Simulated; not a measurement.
# Ga6Nd2, PBE: a self-consistent calculation at fixed positions

Program: an electronic-structure code (development build), plane waves with its own PAW datasets. The cell matches entry 1522433 of the Crystallography Open Database, at 0.982 times its volume per atom.

## Input

Lengths are in Å, energies in eV and positions fractional. Keys for the starting density, mixing and convergence are left out.

```yaml
crystal:
  lattice:
    - [4.64763725, 0.0, 0.0]
    - [0.0, 4.64763725, 0.0]
    - [0.0, 0.0, 9.2952745]
  atoms:
    - { symbol: Ga, position: [0.0, 0.5, 0.25] }
    - { symbol: Ga, position: [0.0, 0.5, 0.75] }
    - { symbol: Ga, position: [0.5, 0.0, 0.25] }
    - { symbol: Ga, position: [0.5, 0.0, 0.75] }
    - { symbol: Ga, position: [0.5, 0.5, 0.0] }
    - { symbol: Ga, position: [0.5, 0.5, 0.5] }
    - { symbol: Nd, position: [0.0, 0.0, 0.0], spin: 3.0 }
    - { symbol: Nd, position: [0.0, 0.0, 0.5], spin: 3.0 }
kpoints:
  mp_grid: { grid: [4, 4, 2], shift: [0.0, 0.0, 0.5] }
magnetization:
  spin_polarized: true
scf:
  occupations: { method: fermi_dirac, width: 0.0121 }
hamiltonian:
  pseudopotentials: { kind: paw }
  xc: pbe
basis:
  ecutwfc: 420
```

## Result

- Free energy: -37363.0760 eV per cell, -4670.3845 eV per atom (its zero depends on the PAW datasets)
- Energy extrapolated to zero smearing: -37363.0743 eV per cell
- Valence electrons: 106
- k-points at the start of the run: 16 (the crystal's symmetry wasn't imposed)
- Spin: collinear
- Total spin moment of the cell: about 6.5 μB

Electrons near each atom are the smooth valence density's integral over a sphere (radii in Å: Ga 1.40, Nd 1.40). The spheres may overlap, only waves up to 11 Å⁻¹ are summed, and the values aren't ionic charges. The spin moments are the program's own, from other spheres that don't overlap.

| Atom | Electrons | Spin moment, μB |
|---|---|---|
| Ga 1 | 11.69 | -0.03 |
| Ga 2 | 11.69 | -0.03 |
| Ga 3 | 11.69 | -0.03 |
| Ga 4 | 11.69 | -0.03 |
| Ga 5 | 11.70 | -0.02 |
| Ga 6 | 11.70 | -0.02 |
| Nd 7 | 11.40 | 3.28 |
| Nd 8 | 11.40 | 3.28 |

Long-wave Fourier components of the smooth valence density, as its integral over the cell times exp(-iG·r), in electrons:

| h k l | d, Å | Re | Im |
|---|---|---|---|
| 0 0 2 | 4.648 | -2.20 | 0.00 |
| 0 1 0 | 4.648 | -2.23 | 0.00 |
| 1 0 0 | 4.648 | -2.22 | 0.00 |
| 0 1 2 | 3.286 | -4.54 | 0.00 |
| 0 1 -2 | 3.286 | -4.54 | 0.00 |
| 1 0 2 | 3.286 | -4.53 | 0.00 |
| 1 0 -2 | 3.286 | -4.53 | 0.00 |
| 1 1 0 | 3.286 | -4.53 | 0.00 |
| 1 -1 0 | 3.286 | -4.53 | 0.00 |
| 1 1 2 | 2.683 | 62.0 | 0.00 |
| 1 1 -2 | 2.683 | 62.0 | 0.00 |
| 1 -1 2 | 2.683 | 62.0 | 0.00 |
| 1 -1 -2 | 2.683 | 62.0 | 0.00 |
| 0 0 4 | 2.324 | 55.3 | 0.00 |

This state isn't known to be the ground state. An open f shell has many self-consistent states, and a run often ends in a higher one.
